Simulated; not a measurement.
# W2Sn2Ge2O10, a composed functional: a self-consistent calculation at fixed positions

Program: an electronic-structure code (development build), plane waves with its own PAW datasets. The cell is a known structure type with other elements put in, at an estimated volume. It was generated, and needn't be a real material.

## Input

Lengths are in Å, energies in eV and positions fractional. Keys for the starting density, mixing and convergence are left out.

```yaml
crystal:
  lattice:
    - [-7.093649, 0.0, 0.0]
    - [-1.310273, -4.401267, 3.033665]
    - [-1.310273, 4.401267, 3.033665]
  atoms:
    - { symbol: W, position: [0.75, 0.83684, 0.16316] }
    - { symbol: W, position: [0.25, 0.16316, 0.83684] }
    - { symbol: Sn, position: [0.5, 0.5, 0.5] }
    - { symbol: Sn, position: [0.0, 0.5, 0.5] }
    - { symbol: Ge, position: [0.25, 0.81829, 0.18171] }
    - { symbol: Ge, position: [0.75, 0.18171, 0.81829] }
    - { symbol: O, position: [0.25, 0.4139, 0.5861] }
    - { symbol: O, position: [0.75, 0.5861, 0.4139] }
    - { symbol: O, position: [0.0876, 0.107, 0.2434] }
    - { symbol: O, position: [0.4124, 0.7566, 0.893] }
    - { symbol: O, position: [0.9124, 0.893, 0.7566] }
    - { symbol: O, position: [0.5876, 0.2434, 0.107] }
    - { symbol: O, position: [0.6288, 0.17928, 0.60332] }
    - { symbol: O, position: [0.8712, 0.39668, 0.82072] }
    - { symbol: O, position: [0.3712, 0.82072, 0.39668] }
    - { symbol: O, position: [0.1288, 0.60332, 0.17928] }
kpoints:
  mp_grid: { grid: [3, 4, 4], shift: [0.0, 0.5, 0.5] }
magnetization:
  spin_polarized: false
scf:
  occupations: { method: fermi_dirac, width: 0.0151 }
  lower_state_search: "off"
hamiltonian:
  pseudopotentials: { kind: paw }
  xc: { exchange: b88, correlation: pbe }
total_charge: -1
basis:
  ecutwfc: 420
```

## Result

- Free energy: -47198.1810 eV per cell, -2949.8863 eV per atom (its zero depends on the PAW datasets)
- Energy extrapolated to zero smearing: -47198.1788 eV per cell
- Valence electrons: 145
- k-points at the start of the run: 16
- Spin: not polarised

Electrons near each atom are the smooth valence density's integral over a sphere (radii in Å: W 1.40, Sn 1.40, Ge 1.40, O 0.95). The spheres may overlap, only waves up to 11 Å⁻¹ are summed, and the values aren't ionic charges.

| Atom | Electrons |
|---|---|
| W 1 | 12.17 |
| W 2 | 12.17 |
| Sn 3 | 13.04 |
| Sn 4 | 13.04 |
| Ge 5 | 17.16 |
| Ge 6 | 17.16 |
| O 7 | 5.86 |
| O 8 | 5.86 |
| O 9 | 5.93 |
| O 10 | 5.93 |
| O 11 | 5.93 |
| O 12 | 5.93 |
| O 13 | 5.92 |
| O 14 | 5.92 |
| O 15 | 5.92 |
| O 16 | 5.92 |

Long-wave Fourier components of the smooth valence density, as its integral over the cell times exp(-iG·r), in electrons:

| h k l | d, Å | Re | Im |
|---|---|---|---|
| 0 0 1 | 4.996 | -5.20 | 0.00 |
| 0 1 0 | 4.996 | -5.20 | 0.00 |
| 1 0 1 | 4.790 | -8.99 | 0.00 |
| 1 1 0 | 4.790 | 8.99 | 0.00 |
| 0 1 -1 | 4.401 | -3.26 | 0.00 |
| 1 1 -1 | 3.647 | 10.1 | 0.00 |
| 1 -1 1 | 3.647 | -10.1 | 0.00 |
| 1 0 -1 | 3.456 | 13.4 | 0.00 |
| 1 -1 0 | 3.456 | -13.4 | 0.00 |
| 2 0 1 | 3.257 | -38.2 | 0.00 |
| 2 1 0 | 3.257 | -38.2 | 0.00 |
| 2 0 0 | 3.256 | -20.5 | 0.00 |
| 0 1 1 | 3.034 | 52.3 | 0.00 |
| 2 1 1 | 2.855 | -25.5 | 0.00 |

This state isn't known to be the ground state.
